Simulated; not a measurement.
# Pd2NdSi3, PBE: a self-consistent calculation at fixed positions

Program: an electronic-structure code (development build), plane waves with its own PAW datasets. The cell is a known structure type with other elements put in, then strained and with its atoms displaced. It was generated, and needn't be a real material.

## Input

Lengths are in Å, energies in eV and positions fractional. Keys for the starting density, mixing and convergence are left out.

```yaml
crystal:
  lattice:
    - [5.291431, -0.030907, 0.05845]
    - [-2.672482, 4.582037, 0.025165]
    - [0.046073, 0.049506, 4.231104]
  atoms:
    - { symbol: Pd, position: [0.340518, 0.674464, 0.996651] }
    - { symbol: Pd, position: [0.6509, 0.319214, 0.989909] }
    - { symbol: Nd, position: [0.004981, 0.992389, 0.025237] }
    - { symbol: Si, position: [0.499151, 0.99785, 0.502497] }
    - { symbol: Si, position: [0.500577, 0.491481, 0.491001] }
    - { symbol: Si, position: [0.03155, 0.510469, 0.515035] }
kpoints:
  mp_grid: { grid: [4, 4, 4], shift: [0.0, 0.5, 0.0] }
magnetization:
  spin_polarized: false
scf:
  occupations: { method: fermi_dirac }
  lower_state_search: "off"
hamiltonian:
  pseudopotentials: { kind: paw }
  xc: pbe
basis:
  ecutwfc: 420
```

## Result

- Free energy: -23186.1830 eV per cell, -3864.3638 eV per atom (its zero depends on the PAW datasets)
- Energy extrapolated to zero smearing: -23185.8858 eV per cell
- Valence electrons: 62
- k-points at the start of the run: 32
- Spin: not polarised

Electrons near each atom are the smooth valence density's integral over a sphere (radii in Å: Pd 1.40, Nd 1.40, Si 1.40). The spheres may overlap, only waves up to 11 Å⁻¹ are summed, and the values aren't ionic charges.

| Atom | Electrons |
|---|---|
| Pd 1 | 17.57 |
| Pd 2 | 17.52 |
| Nd 3 | 11.56 |
| Si 4 | 3.51 |
| Si 5 | 3.45 |
| Si 6 | 3.47 |

Long-wave Fourier components of the smooth valence density, as its integral over the cell times exp(-iG·r), in electrons:

| h k l | d, Å | Re | Im |
|---|---|---|---|
| 1 -1 0 | 4.602 | -7.28 | -0.69 |
| 0 1 0 | 4.565 | -5.54 | 0.27 |
| 1 0 0 | 4.554 | -9.18 | -1.22 |
| 0 0 1 | 4.229 | 31.4 | -0.15 |
| 1 0 1 | 3.148 | -5.90 | -1.88 |
| 0 1 1 | 3.140 | -2.09 | -1.48 |
| 1 -1 1 | 3.125 | -3.69 | -2.52 |
| 1 -1 -1 | 3.103 | -4.39 | 1.08 |
| 0 1 -1 | 3.067 | -3.20 | 1.62 |
| 1 0 -1 | 3.052 | -5.15 | 1.14 |
| 1 -2 0 | 2.652 | 25.5 | -0.90 |
| 2 -1 0 | 2.645 | 25.5 | 0.41 |
| 1 1 0 | 2.624 | 25.1 | 1.27 |
| 2 -2 0 | 2.301 | -3.96 | -0.93 |

This state isn't known to be the ground state.
